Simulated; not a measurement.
# O4Ag8, a composed functional: a self-consistent calculation at fixed positions

Program: an electronic-structure code (development build), plane waves with its own PAW datasets. The cell is a known structure type with other elements put in, then strained and with its atoms displaced. It was generated, and needn't be a real material.

## Input

Lengths are in Å, energies in eV and positions fractional. Keys for the starting density, mixing and convergence are left out.

```yaml
crystal:
  lattice:
    - [0.000228, 3.9e-05, 4.978437]
    - [4.518028, -4.517355, 2.48939]
    - [4.518168, 4.517722, -2.488977]
  atoms:
    - { symbol: O, position: [0.247036, 0.194305, 0.181865] }
    - { symbol: O, position: [0.55794, 0.187239, 0.810293] }
    - { symbol: O, position: [0.243595, 0.808338, 0.80546] }
    - { symbol: O, position: [0.942769, 0.809434, 0.191479] }
    - { symbol: Ag, position: [0.740923, 0.189588, 0.174563] }
    - { symbol: Ag, position: [0.056435, 0.188295, 0.813218] }
    - { symbol: Ag, position: [0.74969, 0.807467, 0.806258] }
    - { symbol: Ag, position: [0.443994, 0.814561, 0.189052] }
    - { symbol: Ag, position: [0.397404, 0.211639, 0.502798] }
    - { symbol: Ag, position: [0.392723, 0.502312, 0.794682] }
    - { symbol: Ag, position: [0.1005, 0.790583, 0.502737] }
    - { symbol: Ag, position: [0.108864, 0.500131, 0.202248] }
kpoints:
  mp_grid: { grid: [4, 3, 3], shift: [0.5, 0.5, 0.5] }
magnetization:
  spin_polarized: false
scf:
  occupations: { method: fermi_dirac }
  lower_state_search: "off"
hamiltonian:
  pseudopotentials: { kind: paw }
  xc: { exchange: { pbe: 0.73, b88: 0.27 }, correlation: pbe }
basis:
  ecutwfc: 420
```

## Result

- Free energy: -63023.2277 eV per cell, -5251.9356 eV per atom (its zero depends on the PAW datasets)
- Energy extrapolated to zero smearing: -63023.2001 eV per cell
- Valence electrons: 176
- k-points at the start of the run: 18
- Spin: not polarised

Electrons near each atom are the smooth valence density's integral over a sphere (radii in Å: O 0.95, Ag 1.40). The spheres may overlap, only waves up to 11 Å⁻¹ are summed, and the values aren't ionic charges.

| Atom | Electrons |
|---|---|
| O 1 | 5.62 |
| O 2 | 5.63 |
| O 3 | 5.65 |
| O 4 | 5.62 |
| Ag 5 | 17.88 |
| Ag 6 | 17.88 |
| Ag 7 | 17.86 |
| Ag 8 | 17.85 |
| Ag 9 | 18.35 |
| Ag 10 | 18.42 |
| Ag 11 | 18.46 |
| Ag 12 | 18.44 |

Long-wave Fourier components of the smooth valence density, as its integral over the cell times exp(-iG·r), in electrons:

| h k l | d, Å | Re | Im |
|---|---|---|---|
| 0 0 1 | 6.389 | 10.7 | 1.57 |
| 0 1 0 | 6.389 | 7.99 | 0.20 |
| 0 1 1 | 4.518 | -4.78 | -2.07 |
| 0 1 -1 | 4.518 | -4.39 | -2.11 |
| 1 1 0 | 4.361 | -0.55 | 26.7 |
| 1 0 0 | 4.360 | -0.59 | -24.3 |
| 1 1 -1 | 4.360 | 0.31 | -25.6 |
| 1 0 -1 | 4.360 | 0.28 | 22.9 |
| 0 0 2 | 3.195 | -45.4 | -3.68 |
| 0 2 0 | 3.195 | -48.2 | -0.13 |
| 1 1 1 | 3.138 | 1.00 | -9.31 |
| 1 2 0 | 3.138 | 0.38 | -11.9 |
| 1 0 1 | 3.138 | -0.36 | 11.7 |
| 1 0 -2 | 3.137 | 0.01 | -9.93 |

This state isn't known to be the ground state.
